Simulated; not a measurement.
# Sr2MoNiO6, PBE +U: a self-consistent calculation at fixed positions

Program: an electronic-structure code (development build), plane waves with its own PAW datasets. The cell is a known structure type with other elements put in, at an estimated volume. It was generated, and needn't be a real material.

## Input

Lengths are in Å, energies in eV and positions fractional. Keys for the starting density, mixing and convergence are left out.

```yaml
crystal:
  lattice:
    - [-0.00143326, 5.46862521, 0.0]
    - [5.46731918, 0.0, 0.0]
    - [2.73362083, 2.73281574, -3.88964833]
  atoms:
    - { symbol: Sr, position: [0.25154, 0.7515, 0.4998], spin: 0.0 }
    - { symbol: Sr, position: [0.74846, 0.2485, 0.5002], spin: 0.0 }
    - { symbol: Mo, position: [0.0, 0.0, 0.0], spin: 2.0 }
    - { symbol: Ni, position: [0.5, 0.5, 0.0], spin: 2.0 }
    - { symbol: O, position: [0.23148, 0.2408, 0.50606], spin: 0.0 }
    - { symbol: O, position: [0.76852, 0.7592, 0.49394], spin: 0.0 }
    - { symbol: O, position: [0.2188, 0.25862, 0.01536], spin: 0.0 }
    - { symbol: O, position: [0.7812, 0.74138, 0.98464], spin: 0.0 }
    - { symbol: O, position: [0.26686, 0.77728, 0.0164], spin: 0.0 }
    - { symbol: O, position: [0.73314, 0.22272, 0.9836], spin: 0.0 }
kpoints:
  mp_grid: { grid: [4, 4, 5], shift: [0.0, 0.0, 0.0] }
magnetization:
  spin_polarized: true
scf:
  occupations: { method: cold, width: 0.1196 }
hamiltonian:
  pseudopotentials: { kind: paw }
  xc: pbe
  hubbard:
    projectors: all-electron-ortho-atomic
    sites:
      - { species: Mo, l: d, u_eff: 1.13 }
      - { species: Ni, l: d, u_eff: 2.9 }
      - { species: O, l: p, u_eff: 0.0 }
    v: [{ species: [Mo, O], l: [d, p], v: 1.51, r_cut: 2.29 }]
basis:
  ecutwfc: 420
```

## Result

- Free energy: -21296.5939 eV per cell, -2129.6594 eV per atom (its zero depends on the PAW datasets)
- Energy extrapolated to zero smearing: -21296.5939 eV per cell
- Valence electrons: 88
- k-points at the start of the run: 42
- Spin: collinear
- Total spin moment of the cell: about 2.0 μB

Electrons near each atom are the smooth valence density's integral over a sphere (radii in Å: Sr 1.40, Mo 1.40, Ni 1.38, O 0.95). The spheres may overlap, only waves up to 11 Å⁻¹ are summed, and the values aren't ionic charges. The spin moments are the program's own, from other spheres that don't overlap.

| Atom | Electrons | Spin moment, μB |
|---|---|---|
| Sr 1 | 8.07 | 0.00 |
| Sr 2 | 8.07 | 0.00 |
| Mo 3 | 13.89 | 0.04 |
| Ni 4 | 18.23 | 1.61 |
| O 5 | 5.76 | 0.05 |
| O 6 | 5.76 | 0.05 |
| O 7 | 5.76 | 0.05 |
| O 8 | 5.76 | 0.05 |
| O 9 | 5.76 | 0.05 |
| O 10 | 5.76 | 0.05 |

Long-wave Fourier components of the smooth valence density, as its integral over the cell times exp(-iG·r), in electrons:

| h k l | d, Å | Re | Im |
|---|---|---|---|
| 1 0 0 | 4.475 | -3.25 | 0.00 |
| 0 1 1 | 4.473 | -4.35 | 0.00 |
| 1 0 1 | 4.473 | -7.22 | 0.00 |
| 0 1 0 | 4.473 | -3.33 | 0.00 |
| 0 0 1 | 3.890 | 22.3 | 0.00 |
| 1 -1 0 | 3.867 | 22.0 | 0.00 |
| 1 1 1 | 3.866 | 21.5 | 0.00 |
| 1 -1 -1 | 2.743 | 19.1 | 0.00 |
| 1 1 0 | 2.742 | 19.4 | 0.00 |
| 1 -1 1 | 2.742 | 19.4 | 0.00 |
| 1 1 2 | 2.742 | 18.5 | 0.00 |
| 2 0 1 | 2.734 | 20.1 | 0.00 |
| 0 2 1 | 2.734 | 20.4 | 0.00 |
| 1 0 -1 | 2.343 | -5.19 | 0.00 |

This state isn't known to be the ground state.
